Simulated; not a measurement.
# Lu7Te2Pd2, PBEsol: a self-consistent calculation at fixed positions

Program: an electronic-structure code (development build), plane waves with its own PAW datasets. The cell matches entry 4344166 of the Crystallography Open Database, at 1.046 times its volume per atom.

## Input

Lengths are in Å, energies in eV and positions fractional. Keys for the starting density, mixing and convergence are left out.

```yaml
crystal:
  lattice:
    - [-1.97164534, 7.71074194, 4.7961424]
    - [1.97164534, -7.71074194, 4.7961424]
    - [1.97164534, 7.71074194, -4.7961424]
  atoms:
    - { symbol: Lu, position: [0.0008, 0.0008, 0.0] }
    - { symbol: Te, position: [0.2673, 0.7673, 0.5] }
    - { symbol: Lu, position: [0.9094, 0.2657, 0.6437] }
    - { symbol: Lu, position: [0.622, 0.2657, 0.3563] }
    - { symbol: Pd, position: [0.696, 0.9325, 0.7635] }
    - { symbol: Pd, position: [0.169, 0.9325, 0.2365] }
    - { symbol: Lu, position: [0.3102, 0.6267, 0.6835] }
    - { symbol: Lu, position: [0.9432, 0.6267, 0.3165] }
    - { symbol: Lu, position: [0.2868, 0.4172, 0.8696] }
    - { symbol: Lu, position: [0.5476, 0.4172, 0.1304] }
    - { symbol: Te, position: [0.6611, 0.6611, 0.0] }
kpoints:
  mp_grid: { grid: [3, 5, 5], shift: [0.0, 0.0, 0.5] }
magnetization:
  spin_polarized: false
scf:
  occupations: { method: fermi_dirac }
  lower_state_search: "off"
hamiltonian:
  pseudopotentials: { kind: paw }
  xc: pbesol
basis:
  ecutwfc: 420
```

## Result

- Free energy: -129905.4917 eV per cell, -11809.5902 eV per atom (its zero depends on the PAW datasets)
- Energy extrapolated to zero smearing: -129905.3505 eV per cell
- Valence electrons: 243
- k-points at the start of the run: 38
- Spin: not polarised

Electrons near each atom are the smooth valence density's integral over a sphere (radii in Å: Lu 1.40, Te 1.40, Pd 1.40). The spheres may overlap, only waves up to 11 Å⁻¹ are summed, and the values aren't ionic charges.

| Atom | Electrons |
|---|---|
| Lu 1 | 22.72 |
| Te 2 | 14.25 |
| Lu 3 | 22.78 |
| Lu 4 | 22.78 |
| Pd 5 | 17.36 |
| Pd 6 | 17.36 |
| Lu 7 | 22.85 |
| Lu 8 | 22.85 |
| Lu 9 | 22.83 |
| Lu 10 | 22.83 |
| Te 11 | 14.26 |

Long-wave Fourier components of the smooth valence density, as its integral over the cell times exp(-iG·r), in electrons:

| h k l | d, Å | Re | Im |
|---|---|---|---|
| 1 0 0 | 8.145 | 5.11 | -1.69 |
| 0 1 -1 | 8.145 | 5.11 | -1.69 |
| 1 -1 1 | 7.711 | -26.0 | 0.00 |
| 1 1 -1 | 4.796 | 2.26 | 16.3 |
| 1 -2 2 | 4.531 | 2.57 | -1.77 |
| 2 -1 1 | 4.531 | 2.57 | 1.77 |
| 2 0 0 | 4.073 | -6.77 | -6.54 |
| 0 2 -2 | 4.073 | -6.77 | -6.54 |
| 2 -2 2 | 3.855 | -9.04 | 0.00 |
| 0 0 1 | 3.820 | 8.36 | 0.00 |
| 1 -1 0 | 3.820 | 8.36 | 0.00 |
| 0 1 0 | 3.647 | -24.5 | 1.47 |
| 1 0 -1 | 3.647 | -24.5 | 1.47 |
| 1 0 1 | 3.297 | 11.1 | 0.74 |

This state isn't known to be the ground state.
